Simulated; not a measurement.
# YbSi2P2, r2SCAN: a self-consistent calculation at fixed positions

Program: an electronic-structure code (development build), plane waves with its own PAW datasets. The cell is a known structure type with other elements put in, then strained and with its atoms displaced. It was generated, and needn't be a real material.

## Input

Lengths are in Å, energies in eV and positions fractional. Keys for the starting density, mixing and convergence are left out.

```yaml
crystal:
  lattice:
    - [-0.000262, 4.172371, -0.000285]
    - [4.195531, -0.000262, -0.003429]
    - [2.101635, 2.086387, -4.877322]
  atoms:
    - { symbol: Yb, position: [0.004512, 0.060926, 0.956678] }
    - { symbol: Si, position: [0.362026, 0.285461, 0.277684] }
    - { symbol: Si, position: [0.617473, 0.57037, 0.770426] }
    - { symbol: P, position: [0.811776, 0.247606, 0.481275] }
    - { symbol: P, position: [0.281793, 0.760186, 0.50633] }
kpoints:
  mp_grid: { grid: [5, 5, 4], shift: [0.5, 0.0, 0.0] }
magnetization:
  spin_polarized: false
scf:
  occupations: { method: methfessel_paxton, width: 0.1486 }
  lower_state_search: "off"
hamiltonian:
  pseudopotentials: { kind: paw }
  xc: r2scan
basis:
  ecutwfc: 500
```

## Result

- Free energy: -16601.4410 eV per cell, -3320.2882 eV per atom (its zero depends on the PAW datasets)
- Energy extrapolated to zero smearing: -16601.4402 eV per cell
- Valence electrons: 42
- k-points at the start of the run: 51
- Spin: not polarised

Electrons near each atom are the smooth valence density's integral over a sphere (radii in Å: Yb 1.40, Si 1.40, P 1.39). The spheres may overlap, only waves up to 11 Å⁻¹ are summed, and the values aren't ionic charges.

| Atom | Electrons |
|---|---|
| Yb 1 | 22.10 |
| Si 2 | 4.00 |
| Si 3 | 3.56 |
| P 4 | 4.83 |
| P 5 | 4.91 |

Long-wave Fourier components of the smooth valence density, as its integral over the cell times exp(-iG·r), in electrons:

| h k l | d, Å | Re | Im |
|---|---|---|---|
| 0 0 1 | 4.875 | 12.6 | 5.21 |
| 0 1 1 | 3.856 | 15.2 | -2.94 |
| 0 1 0 | 3.852 | 15.4 | -8.05 |
| 1 0 1 | 3.836 | 15.3 | 4.78 |
| 1 0 0 | 3.836 | 16.5 | -0.85 |
| 1 -1 0 | 2.959 | 13.9 | 5.82 |
| 1 1 1 | 2.958 | 14.7 | -0.48 |
| 0 1 2 | 2.571 | 16.0 | 2.51 |
| 0 1 -1 | 2.567 | 12.6 | -8.51 |
| 1 0 2 | 2.564 | 13.5 | 7.11 |
| 1 0 -1 | 2.564 | 14.6 | -4.04 |
| 1 -1 -1 | 2.530 | 16.8 | 0.54 |
| 1 1 2 | 2.530 | 16.8 | 1.37 |
| 1 -1 1 | 2.528 | 13.9 | 8.14 |

This state isn't known to be the ground state.
